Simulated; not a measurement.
# F6CrCs2, r2SCAN: a self-consistent calculation at fixed positions

Program: an electronic-structure code (development build), plane waves with its own PAW datasets. The cell is strained, with displaced atoms. It was generated, and needn't be a real material.

## Input

Lengths are in Å, energies in eV and positions fractional. Keys for the starting density, mixing and convergence are left out.

```yaml
crystal:
  lattice:
    - [0.000724, 4.477241, 4.478032]
    - [4.480282, 0.001891, 4.476865]
    - [4.483843, 4.479635, -0.00167]
  atoms:
    - { symbol: F, position: [0.80514, 0.213403, 0.191211], spin: 0.0 }
    - { symbol: F, position: [0.196313, 0.837357, 0.157794], spin: 0.0 }
    - { symbol: F, position: [0.151783, 0.806741, 0.830653], spin: 0.0 }
    - { symbol: F, position: [0.801518, 0.168579, 0.820985], spin: 0.0 }
    - { symbol: F, position: [0.202507, 0.238131, 0.796598], spin: 0.0 }
    - { symbol: F, position: [0.804617, 0.822023, 0.193649], spin: 0.0 }
    - { symbol: Cr, position: [0.987302, 0.000377, 0.034096], spin: 3.0 }
    - { symbol: Cs, position: [0.281669, 0.218023, 0.253472], spin: 0.0 }
    - { symbol: Cs, position: [0.739801, 0.722472, 0.751428], spin: 0.0 }
kpoints:
  mp_grid: { grid: [4, 4, 4], shift: [0.0, 0.0, 0.5] }
magnetization:
  spin_polarized: true
scf:
  occupations: { method: fermi_dirac, width: 0.0949 }
hamiltonian:
  pseudopotentials: { kind: paw }
  xc: r2scan
basis:
  ecutwfc: 500
```

## Result

- Free energy: -19619.9118 eV per cell, -2179.9902 eV per atom (its zero depends on the PAW datasets)
- Energy extrapolated to zero smearing: -19619.9091 eV per cell
- Valence electrons: 74
- k-points at the start of the run: 32
- Spin: collinear
- Total spin moment of the cell: about 2.0 μB

Electrons near each atom are the smooth valence density's integral over a sphere (radii in Å: F 0.96, Cr 1.40, Cs 1.40). The spheres may overlap, only waves up to 11 Å⁻¹ are summed, and the values aren't ionic charges. The spin moments are the program's own, from other spheres that don't overlap.

| Atom | Electrons | Spin moment, μB |
|---|---|---|
| F 1 | 6.84 | 0.02 |
| F 2 | 7.01 | 0.03 |
| F 3 | 6.79 | 0.01 |
| F 4 | 6.78 | 0.00 |
| F 5 | 6.72 | 0.01 |
| F 6 | 6.89 | 0.07 |
| Cr 7 | 17.95 | 1.30 |
| Cs 8 | 6.69 | 0.00 |
| Cs 9 | 6.69 | 0.00 |

Long-wave Fourier components of the smooth valence density, as its integral over the cell times exp(-iG·r), in electrons:

| h k l | d, Å | Re | Im |
|---|---|---|---|
| 0 0 1 | 5.175 | 27.4 | -1.96 |
| 1 1 1 | 5.172 | 23.5 | -1.72 |
| 1 0 0 | 5.171 | 24.4 | 1.74 |
| 0 1 0 | 5.170 | 25.5 | -1.20 |
| 0 1 1 | 4.482 | 16.4 | -4.30 |
| 1 1 0 | 4.478 | 15.1 | 2.62 |
| 1 0 1 | 4.478 | 17.7 | -0.23 |
| 1 1 2 | 3.169 | 10.3 | -4.68 |
| 1 0 -1 | 3.169 | 10.9 | 0.78 |
| 1 2 1 | 3.167 | 7.79 | 5.16 |
| 0 1 -1 | 3.167 | 12.0 | 5.88 |
| 2 1 1 | 3.166 | 8.42 | 2.63 |
| 1 -1 0 | 3.166 | 11.6 | -0.75 |
| 0 1 2 | 2.703 | 7.12 | -1.60 |

This state isn't known to be the ground state.
